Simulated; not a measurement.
# OsAs2S6K2, a composed functional: a self-consistent calculation at fixed positions

Program: an electronic-structure code (development build), plane waves with its own PAW datasets. The cell is a known structure type with other elements put in, at an estimated volume. It was generated, and needn't be a real material.

## Input

Lengths are in Å, energies in eV and positions fractional. Keys for the starting density, mixing and convergence are left out.

```yaml
crystal:
  lattice:
    - [3.280871, 5.682632, 0.0]
    - [-3.280871, 5.682632, 0.0]
    - [0.0, 0.0, 7.037485]
  atoms:
    - { symbol: Os, position: [0.0, 0.0, 0.0] }
    - { symbol: As, position: [0.3333, 0.3334, 0.0665] }
    - { symbol: As, position: [0.6667, 0.6666, 0.9335] }
    - { symbol: S, position: [0.1163, 0.2205, 0.2262] }
    - { symbol: S, position: [0.6632, 0.1163, 0.2262] }
    - { symbol: S, position: [0.2205, 0.6632, 0.2262] }
    - { symbol: S, position: [0.8837, 0.7795, 0.7738] }
    - { symbol: S, position: [0.3368, 0.8837, 0.7738] }
    - { symbol: S, position: [0.7795, 0.3368, 0.7738] }
    - { symbol: K, position: [0.3333, 0.3334, 0.6033] }
    - { symbol: K, position: [0.6667, 0.6666, 0.3967] }
kpoints:
  mp_grid: { grid: [3, 3, 3], shift: [0.0, 0.0, 0.0] }
magnetization:
  spin_polarized: false
scf:
  occupations: { method: fermi_dirac, width: 0.0454 }
  lower_state_search: "off"
hamiltonian:
  pseudopotentials: { kind: paw }
  xc: { exchange: slater, correlation: pbe }
basis:
  ecutwfc: 420
```

## Result

- Free energy: -28576.3877 eV per cell, -2597.8534 eV per atom (its zero depends on the PAW datasets)
- Energy extrapolated to zero smearing: -28576.3594 eV per cell
- Valence electrons: 100
- k-points at the start of the run: 14
- Spin: not polarised

Electrons near each atom are the smooth valence density's integral over a sphere (radii in Å: Os 1.40, As 1.40, S 1.32, K 1.40). The spheres may overlap, only waves up to 11 Å⁻¹ are summed, and the values aren't ionic charges.

| Atom | Electrons |
|---|---|
| Os 1 | 14.59 |
| As 2 | 14.33 |
| As 3 | 14.33 |
| S 4 | 5.28 |
| S 5 | 5.28 |
| S 6 | 5.28 |
| S 7 | 5.28 |
| S 8 | 5.28 |
| S 9 | 5.28 |
| K 10 | 7.83 |
| K 11 | 7.83 |

Long-wave Fourier components of the smooth valence density, as its integral over the cell times exp(-iG·r), in electrons:

| h k l | d, Å | Re | Im |
|---|---|---|---|
| 0 0 1 | 7.037 | 31.4 | 0.00 |
| 0 1 0 | 5.683 | -3.13 | 0.00 |
| 1 0 0 | 5.683 | -3.11 | 0.00 |
| 1 1 0 | 5.683 | -3.11 | 0.00 |
| 0 1 1 | 4.421 | -1.26 | 0.00 |
| 0 1 -1 | 4.421 | 14.6 | 0.00 |
| 1 0 1 | 4.421 | -1.26 | 0.00 |
| 1 0 -1 | 4.421 | 14.6 | 0.00 |
| 1 1 1 | 4.421 | 14.6 | 0.00 |
| 1 1 -1 | 4.421 | -1.26 | 0.00 |
| 0 0 2 | 3.519 | 9.44 | 0.00 |
| 1 -1 0 | 3.281 | 35.0 | 0.00 |
| 1 2 0 | 3.281 | 35.0 | 0.00 |
| 2 1 0 | 3.281 | 35.0 | 0.00 |

This state isn't known to be the ground state.
